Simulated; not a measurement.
# In6PtK2, r2SCAN with spin-orbit coupling: a self-consistent calculation at fixed positions

Program: an electronic-structure code (development build), plane waves with its own PAW datasets. The cell is a known structure type with other elements put in, at an estimated volume. It was generated, and needn't be a real material.

## Input

Lengths are in Å, energies in eV and positions fractional. Keys for the starting density, mixing and convergence are left out.

```yaml
crystal:
  lattice:
    - [6.7457, 0.0, 0.0]
    - [-3.37285, 5.841951, 0.0]
    - [0.0, 0.0, 5.434036]
  atoms:
    - { symbol: In, position: [0.15, 0.85, 0.25] }
    - { symbol: In, position: [0.15, 0.3, 0.25] }
    - { symbol: In, position: [0.7, 0.85, 0.25] }
    - { symbol: In, position: [0.85, 0.15, 0.75] }
    - { symbol: In, position: [0.3, 0.15, 0.75] }
    - { symbol: In, position: [0.85, 0.7, 0.75] }
    - { symbol: Pt, position: [0.0, 0.0, 0.0] }
    - { symbol: K, position: [0.3333, 0.6667, 0.74] }
    - { symbol: K, position: [0.6667, 0.3333, 0.26] }
kpoints:
  mp_grid: { grid: [3, 3, 4], shift: [0.0, 0.0, 0.0] }
magnetization:
  noncollinear: true
  spin_orbit: true
scf:
  occupations: { method: fermi_dirac }
hamiltonian:
  pseudopotentials: { kind: paw_fr }
  xc: r2scan
basis:
  ecutwfc: 500
```

## Result

- Free energy: -49200.7825 eV per cell, -5466.7536 eV per atom (its zero depends on the PAW datasets)
- Energy extrapolated to zero smearing: -49200.7184 eV per cell
- Valence electrons: 114
- k-points at the start of the run: 14
- Spin: spinor wavefunctions, with every site's spin moment under 0.01 μB

Electrons near each atom are the smooth valence density's integral over a sphere (radii in Å: In 1.40, Pt 1.40, K 1.40). The spheres may overlap, only waves up to 11 Å⁻¹ are summed, and the values aren't ionic charges.

| Atom | Electrons |
|---|---|
| In 1 | 11.87 |
| In 2 | 11.87 |
| In 3 | 11.87 |
| In 4 | 11.87 |
| In 5 | 11.87 |
| In 6 | 11.87 |
| Pt 7 | 18.79 |
| K 8 | 7.94 |
| K 9 | 7.94 |

Long-wave Fourier components of the smooth valence density, as its integral over the cell times exp(-iG·r), in electrons:

| h k l | d, Å | Re | Im |
|---|---|---|---|
| 0 1 0 | 5.842 | 27.2 | 0.00 |
| 1 0 0 | 5.842 | 27.2 | 0.00 |
| 1 -1 0 | 5.842 | 27.2 | 0.00 |
| 0 0 1 | 5.434 | 14.1 | 0.00 |
| 0 1 1 | 3.979 | 15.7 | 0.00 |
| 0 1 -1 | 3.979 | 12.2 | 0.00 |
| 1 0 1 | 3.979 | 12.2 | 0.00 |
| 1 0 -1 | 3.979 | 15.7 | 0.00 |
| 1 -1 1 | 3.979 | 15.7 | 0.00 |
| 1 -1 -1 | 3.979 | 12.2 | 0.00 |
| 1 1 0 | 3.373 | 8.17 | 0.00 |
| 1 -2 0 | 3.373 | 8.17 | 0.00 |
| 2 -1 0 | 3.373 | 8.17 | 0.00 |
| 0 2 0 | 2.921 | -15.3 | 0.00 |

This state isn't known to be the ground state.
